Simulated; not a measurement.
# CInMn3NBrH4, r2SCAN: a self-consistent calculation at fixed positions

Program: an electronic-structure code (development build), plane waves with its own PAW datasets. The cell is a stack of two films. It was generated, and needn't be a real material.

## Input

Lengths are in Å, energies in eV and positions fractional. Keys for the starting density, mixing and convergence are left out.

```yaml
crystal:
  lattice:
    - [4.14742, 0.034599, -0.018447]
    - [0.048931, 5.64619, -0.118399]
    - [-0.026794, -0.121604, 5.848329]
  atoms:
    - { symbol: C, position: [0.846859, 0.090829, 0.106514] }
    - { symbol: In, position: [0.329049, 0.571907, 0.139586] }
    - { symbol: Mn, position: [0.361732, 0.319242, 0.336255] }
    - { symbol: Mn, position: [0.849377, 0.567354, 0.110095] }
    - { symbol: Mn, position: [0.335693, 0.82485, 0.345418] }
    - { symbol: "N", position: [0.625099, 0.300971, 0.748112] }
    - { symbol: Br, position: [0.136875, 0.793733, 0.750724] }
    - { symbol: H, position: [0.788949, 0.265035, 0.860921] }
    - { symbol: H, position: [0.449266, 0.136161, 0.712263] }
    - { symbol: H, position: [0.468438, 0.46515, 0.770447] }
    - { symbol: H, position: [0.776133, 0.300816, 0.589639] }
kpoints:
  mp_grid: { grid: [4, 3, 3], shift: [0.5, 0.5, 0.5] }
magnetization:
  spin_polarized: false
scf:
  occupations: { method: gaussian, width: 0.0224 }
  lower_state_search: "off"
hamiltonian:
  pseudopotentials: { kind: paw }
  xc: r2scan
basis:
  ecutwfc: 500
```

## Result

- Free energy: -20788.4068 eV per cell, -1889.8552 eV per atom (its zero depends on the PAW datasets)
- Energy extrapolated to zero smearing: -20788.4044 eV per cell
- Valence electrons: 78
- k-points at the start of the run: 18
- Spin: not polarised

Electrons near each atom are the smooth valence density's integral over a sphere (radii in Å: C 1.06, In 1.40, Mn 1.40, N 1.02, Br 1.40, H 0.66). The spheres may overlap, only waves up to 11 Å⁻¹ are summed, and the values aren't ionic charges.

| Atom | Electrons |
|---|---|
| C 1 | 3.10 |
| In 2 | 14.35 |
| Mn 3 | 15.13 |
| Mn 4 | 15.22 |
| Mn 5 | 15.32 |
| N 6 | 5.44 |
| Br 7 | 6.15 |
| H 8 | 1.07 |
| H 9 | 0.67 |
| H 10 | 0.78 |
| H 11 | 0.78 |

Long-wave Fourier components of the smooth valence density, as its integral over the cell times exp(-iG·r), in electrons:

| h k l | d, Å | Re | Im |
|---|---|---|---|
| 0 0 1 | 5.844 | 5.36 | -29.4 |
| 0 1 0 | 5.642 | -19.1 | 6.86 |
| 1 0 0 | 4.147 | -10.8 | -15.2 |
| 0 1 -1 | 4.146 | -18.5 | -6.64 |
| 0 1 1 | 3.977 | -6.23 | 16.3 |
| 1 0 -1 | 3.396 | 24.9 | 5.95 |
| 1 0 1 | 3.369 | -3.68 | 21.0 |
| 1 1 0 | 3.368 | 8.30 | 4.12 |
| 1 -1 0 | 3.315 | -6.41 | -8.86 |
| 1 1 -1 | 2.959 | -0.82 | -5.56 |
| 0 0 2 | 2.922 | -14.6 | -0.99 |
| 1 -1 1 | 2.906 | 4.05 | -2.41 |
| 1 1 1 | 2.879 | -3.73 | 4.57 |
| 1 -1 -1 | 2.862 | -4.76 | 2.29 |

This state isn't known to be the ground state.
